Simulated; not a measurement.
# CuCl2Ca2O2, r2SCAN +U: a self-consistent calculation at fixed positions

Program: an electronic-structure code (development build), plane waves with its own PAW datasets. The cell is strained, with displaced atoms. It was generated, and needn't be a real material.

## Input

Lengths are in Å, energies in eV and positions fractional. Keys for the starting density, mixing and convergence are left out.

```yaml
crystal:
  lattice:
    - [0.009736, 3.91191, 0.013829]
    - [4.055324, 0.009736, -0.012041]
    - [2.055927, 1.933951, -7.706854]
  atoms:
    - { symbol: Cu, position: [0.523425, 0.564611, 0.973079] }
    - { symbol: Cl, position: [0.276702, 0.33111, 0.361552] }
    - { symbol: Cl, position: [0.641613, 0.681817, 0.624012] }
    - { symbol: Ca, position: [0.115486, 0.073306, 0.810472] }
    - { symbol: Ca, position: [0.900051, 0.843034, 0.236453] }
    - { symbol: O, position: [0.406384, 0.94169, 0.028123] }
    - { symbol: O, position: [0.046081, 0.524957, 0.968239] }
kpoints:
  mp_grid: { grid: [5, 5, 3], shift: [0.0, 0.0, 0.5] }
magnetization:
  spin_polarized: false
scf:
  occupations: { method: fermi_dirac }
  lower_state_search: "off"
hamiltonian:
  pseudopotentials: { kind: paw }
  xc: r2scan
  hubbard:
    projectors: all-electron-ortho-atomic
    sites: [{ species: Cu, l: d, u: 7.32, j: 0.71 }]
basis:
  ecutwfc: 500
```

## Result

- Free energy: -13586.7908 eV per cell, -1940.9701 eV per atom (its zero depends on the PAW datasets)
- Energy extrapolated to zero smearing: -13586.7680 eV per cell
- Valence electrons: 65
- k-points at the start of the run: 38
- Spin: not polarised

Electrons near each atom are the smooth valence density's integral over a sphere (radii in Å: Cu 1.40, Cl 1.28, Ca 1.40, O 0.95). The spheres may overlap, only waves up to 11 Å⁻¹ are summed, and the values aren't ionic charges.

| Atom | Electrons |
|---|---|
| Cu 1 | 19.38 |
| Cl 2 | 6.27 |
| Cl 3 | 6.24 |
| Ca 4 | 8.48 |
| Ca 5 | 8.40 |
| O 6 | 5.72 |
| O 7 | 5.68 |

Eigenvalues of the Hubbard occupation matrices (for one spin):

- Cu 1 3d: 0.82 0.98 0.99 1.00 1.00

Long-wave Fourier components of the smooth valence density, as the integral over the cell of the density times exp(-iG·r), in electrons:

| h k l | d, Å | Re | Im |
|---|---|---|---|
| 0 0 1 | 7.707 | 24.7 | 2.20 |
| 0 1 1 | 3.928 | -8.02 | 5.78 |
| 0 1 0 | 3.916 | -9.54 | 11.8 |
| 0 0 2 | 3.854 | 12.5 | 8.91 |
| 1 0 0 | 3.798 | -8.38 | -3.56 |
| 1 0 1 | 3.785 | -8.63 | -5.96 |
| 0 1 2 | 3.193 | -11.9 | 0.40 |
| 0 1 -1 | 3.174 | -10.5 | 9.32 |
| 1 0 -1 | 3.123 | -11.2 | 0.14 |
| 1 0 2 | 3.102 | -12.2 | 0.73 |
| 1 1 1 | 2.822 | 22.6 | -4.97 |
| 1 -1 0 | 2.808 | 21.3 | 1.83 |
| 1 1 0 | 2.651 | 3.64 | -9.23 |
| 1 1 2 | 2.650 | 4.77 | -6.62 |

This state isn't known to be the ground state.
